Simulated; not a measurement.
# Mg2In4S8, a composed functional: a self-consistent calculation at fixed positions

Program: an electronic-structure code (development build), plane waves with its own PAW datasets. The cell is a slab in vacuum. It was generated, and needn't be a real material.

## Input

Lengths are in Å, energies in eV and positions fractional. Keys for the starting density, mixing and convergence are left out.

```yaml
crystal:
  lattice:
    - [7.70341, 0.0, 0.0]
    - [3.921048, -6.697105, 0.0]
    - [0.0, 0.0, 15.214104]
  atoms:
    - { symbol: Mg, position: [0.180638, 0.126094, 0.172813] }
    - { symbol: Mg, position: [0.504652, 0.461036, 0.313124] }
    - { symbol: In, position: [0.677439, 0.641501, 0.038431] }
    - { symbol: In, position: [0.694795, 0.100457, 0.056178] }
    - { symbol: In, position: [0.798308, 0.824048, 0.252999] }
    - { symbol: In, position: [0.110071, 0.694035, 0.046046] }
    - { symbol: S, position: [0.664403, 0.617775, 0.371968] }
    - { symbol: S, position: [0.012072, 0.501852, 0.132204] }
    - { symbol: S, position: [0.535379, 0.471666, 0.153891] }
    - { symbol: S, position: [0.509002, 0.955051, 0.150609] }
    - { symbol: S, position: [0.666558, 0.095894, 0.368041] }
    - { symbol: S, position: [0.963471, 0.993368, 0.145313] }
    - { symbol: S, position: [0.186808, 0.63447, 0.36851] }
    - { symbol: S, position: [0.148255, 0.129763, 0.380319] }
kpoints:
  mp_grid: { grid: [3, 3, 1], shift: [0.0, 0.5, 0.0] }
magnetization:
  spin_polarized: false
scf:
  occupations: { method: fermi_dirac, width: 0.1476 }
  lower_state_search: "off"
hamiltonian:
  pseudopotentials: { kind: paw }
  xc: { exchange: { rpw86: 0.79, rpbe: 0.21 }, correlation: lyp }
basis:
  ecutwfc: 420
```

## Result

- Free energy: -33726.2628 eV per cell, -2409.0188 eV per atom (its zero depends on the PAW datasets)
- Energy extrapolated to zero smearing: -33725.7554 eV per cell
- Valence electrons: 120
- k-points at the start of the run: 5
- Spin: not polarised

Electrons near each atom are the smooth valence density's integral over a sphere (radii in Å: Mg 1.40, In 1.40, S 1.32). The spheres may overlap, only waves up to 11 Å⁻¹ are summed, and the values aren't ionic charges.

| Atom | Electrons |
|---|---|
| Mg 1 | 9.05 |
| Mg 2 | 9.27 |
| In 3 | 11.35 |
| In 4 | 11.52 |
| In 5 | 11.32 |
| In 6 | 11.46 |
| S 7 | 5.03 |
| S 8 | 5.38 |
| S 9 | 5.21 |
| S 10 | 5.48 |
| S 11 | 5.06 |
| S 12 | 5.56 |
| S 13 | 5.01 |
| S 14 | 4.75 |

Long-wave Fourier components of the smooth valence density, as its integral over the cell times exp(-iG·r), in electrons:

| h k l | d, Å | Re | Im |
|---|---|---|---|
| 0 0 1 | 15.214 | 34.5 | -76.3 |
| 0 0 2 | 7.607 | -0.32 | -19.2 |
| 1 1 0 | 6.708 | 0.46 | 12.8 |
| 0 1 0 | 6.697 | 1.00 | 15.8 |
| 1 0 0 | 6.648 | -2.25 | 18.7 |
| 1 1 1 | 6.138 | 3.28 | 7.07 |
| 1 1 -1 | 6.138 | -10.2 | 5.64 |
| 0 1 1 | 6.130 | 9.44 | 6.96 |
| 0 1 -1 | 6.130 | -3.03 | 13.1 |
| 1 0 1 | 6.092 | 15.0 | 12.4 |
| 1 0 -1 | 6.092 | -3.99 | 7.49 |
| 0 0 3 | 5.071 | 16.2 | -28.2 |
| 1 1 2 | 5.031 | 3.27 | 9.76 |
| 1 1 -2 | 5.031 | 3.29 | -4.39 |

This state isn't known to be the ground state.
